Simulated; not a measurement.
# Co2SnTi, HSE06: a self-consistent calculation at fixed positions

Program: an electronic-structure code (development build), plane waves with its own PAW datasets. The cell is a known structure type with other elements put in, at an estimated volume. It was generated, and needn't be a real material.

## Input

Lengths are in Å, energies in eV and positions fractional. Keys for the starting density, mixing and convergence are left out.

```yaml
crystal:
  lattice:
    - [0.0, 2.98043204, 2.98043204]
    - [2.98043204, 0.0, 2.98043204]
    - [2.98043204, 2.98043204, 0.0]
  atoms:
    - { symbol: Co, position: [0.25, 0.25, 0.25], spin: 3.0 }
    - { symbol: Co, position: [0.75, 0.75, 0.75], spin: -3.0 }
    - { symbol: Sn, position: [0.0, 0.0, 0.0] }
    - { symbol: Ti, position: [0.5, 0.5, 0.5], spin: 1.0 }
kpoints:
  mp_grid: { grid: [5, 5, 5], shift: [0, 0, 0] }
magnetization:
  spin_polarized: true
scf:
  occupations: { method: fermi_dirac, width: 0.0485 }
hamiltonian:
  pseudopotentials: { kind: paw }
  xc: hse06
basis:
  ecutwfc: 420
```

## Result

- Free energy: -18777.4175 eV per cell, -4694.3544 eV per atom (its zero depends on the PAW datasets)
- Energy extrapolated to zero smearing: -18777.4154 eV per cell
- Valence electrons: 60
- k-points at the start of the run: 10
- Spin: collinear
- Total spin moment of the cell: about 2.0 μB

Electrons near each atom are the smooth valence density's integral over a sphere (radii in Å: Co 1.39, Sn 1.40, Ti 1.40). The spheres may overlap, only waves up to 11 Å⁻¹ are summed, and the values aren't ionic charges. The spin moments are the program's own, from other spheres that don't overlap.

| Atom | Electrons | Spin moment, μB |
|---|---|---|
| Co 1 | 17.09 | 1.43 |
| Co 2 | 17.09 | 1.43 |
| Sn 3 | 12.82 | -0.01 |
| Ti 4 | 11.19 | -0.42 |

Long-wave Fourier components of the smooth valence density, as its integral over the cell times exp(-iG·r), in electrons:

| h k l | d, Å | Re | Im |
|---|---|---|---|
| 0 0 1 | 3.442 | 1.08 | 0.00 |
| 0 1 0 | 3.442 | 1.08 | 0.00 |
| 1 0 0 | 3.442 | 1.08 | 0.00 |
| 1 1 1 | 3.442 | 1.08 | 0.00 |
| 0 1 1 | 2.980 | -9.91 | 0.00 |
| 1 0 1 | 2.980 | -9.91 | 0.00 |
| 1 1 0 | 2.980 | -9.91 | 0.00 |
| 0 1 -1 | 2.107 | 30.6 | 0.00 |
| 1 0 -1 | 2.107 | 30.6 | 0.00 |
| 1 1 2 | 2.107 | 30.6 | 0.00 |
| 1 2 1 | 2.107 | 30.6 | 0.00 |
| 1 -1 0 | 2.107 | 30.6 | 0.00 |
| 2 1 1 | 2.107 | 30.6 | 0.00 |
| 0 1 2 | 1.797 | 0.39 | 0.00 |

This state isn't known to be the ground state.
